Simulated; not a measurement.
# Ce4As4Rh4, r2SCAN: a self-consistent calculation at fixed positions

Program: an electronic-structure code (development build), plane waves with its own PAW datasets. The cell is strained, with displaced atoms. It was generated, and needn't be a real material.

## Input

Lengths are in Å, energies in eV and positions fractional. Keys for the starting density, mixing and convergence are left out.

```yaml
crystal:
  lattice:
    - [7.489446, 0.083872, -0.009248]
    - [0.047953, 4.356008, 0.002448]
    - [-0.009039, 0.004185, 7.367433]
  atoms:
    - { symbol: Ce, position: [0.993646, 0.270114, 0.736559] }
    - { symbol: Ce, position: [0.50813, 0.789702, 0.230926] }
    - { symbol: Ce, position: [0.519257, 0.28015, 0.772356] }
    - { symbol: Ce, position: [0.99832, 0.804935, 0.271328] }
    - { symbol: As, position: [0.237942, 0.206169, 0.124182] }
    - { symbol: As, position: [0.234225, 0.761333, 0.603973] }
    - { symbol: As, position: [0.759595, 0.288399, 0.382085] }
    - { symbol: As, position: [0.767075, 0.772262, 0.908601] }
    - { symbol: Rh, position: [0.276375, 0.214582, 0.425495] }
    - { symbol: Rh, position: [0.25086, 0.76812, 0.905968] }
    - { symbol: Rh, position: [0.767365, 0.224511, 0.084544] }
    - { symbol: Rh, position: [0.701422, 0.779283, 0.568862] }
kpoints:
  mp_grid: { grid: [3, 4, 3], shift: [0.0, 0.5, 0.5] }
magnetization:
  spin_polarized: false
scf:
  occupations: { method: gaussian, width: 0.065 }
  lower_state_search: standard
hamiltonian:
  pseudopotentials: { kind: paw }
  xc: r2scan
basis:
  ecutwfc: 500
```

## Result

- Free energy: -71490.6567 eV per cell, -5957.5547 eV per atom (its zero depends on the PAW datasets)
- Energy extrapolated to zero smearing: -71490.6548 eV per cell
- Valence electrons: 176
- k-points at the start of the run: 18
- Spin: not polarised

Electrons near each atom are the smooth valence density's integral over a sphere (radii in Å: Ce 1.40, As 1.40, Rh 1.40). The spheres may overlap, only waves up to 11 Å⁻¹ are summed, and the values aren't ionic charges.

| Atom | Electrons |
|---|---|
| Ce 1 | 9.33 |
| Ce 2 | 9.41 |
| Ce 3 | 9.35 |
| Ce 4 | 9.42 |
| As 5 | 14.56 |
| As 6 | 14.59 |
| As 7 | 14.61 |
| As 8 | 14.46 |
| Rh 9 | 16.59 |
| Rh 10 | 16.51 |
| Rh 11 | 16.72 |
| Rh 12 | 16.39 |

Long-wave Fourier components of the smooth valence density, as its integral over the cell times exp(-iG·r), in electrons:

| h k l | d, Å | Re | Im |
|---|---|---|---|
| 1 0 0 | 7.488 | -0.83 | 1.61 |
| 0 0 1 | 7.367 | -1.03 | -2.85 |
| 1 0 -1 | 5.258 | 0.80 | 4.23 |
| 1 0 1 | 5.245 | 6.38 | 1.89 |
| 0 1 0 | 4.355 | 14.3 | 0.44 |
| 1 1 0 | 3.802 | 2.08 | -7.74 |
| 0 1 1 | 3.751 | -25.3 | -5.38 |
| 0 1 -1 | 3.747 | 31.5 | 5.00 |
| 2 0 0 | 3.744 | -67.4 | -1.97 |
| 1 -1 0 | 3.729 | -1.40 | -2.57 |
| 0 0 2 | 3.684 | 11.3 | 1.45 |
| 1 1 -1 | 3.379 | 13.4 | -0.16 |
| 1 1 1 | 3.378 | 3.58 | 5.89 |
| 2 0 -1 | 3.341 | -6.82 | 3.53 |

This state isn't known to be the ground state.
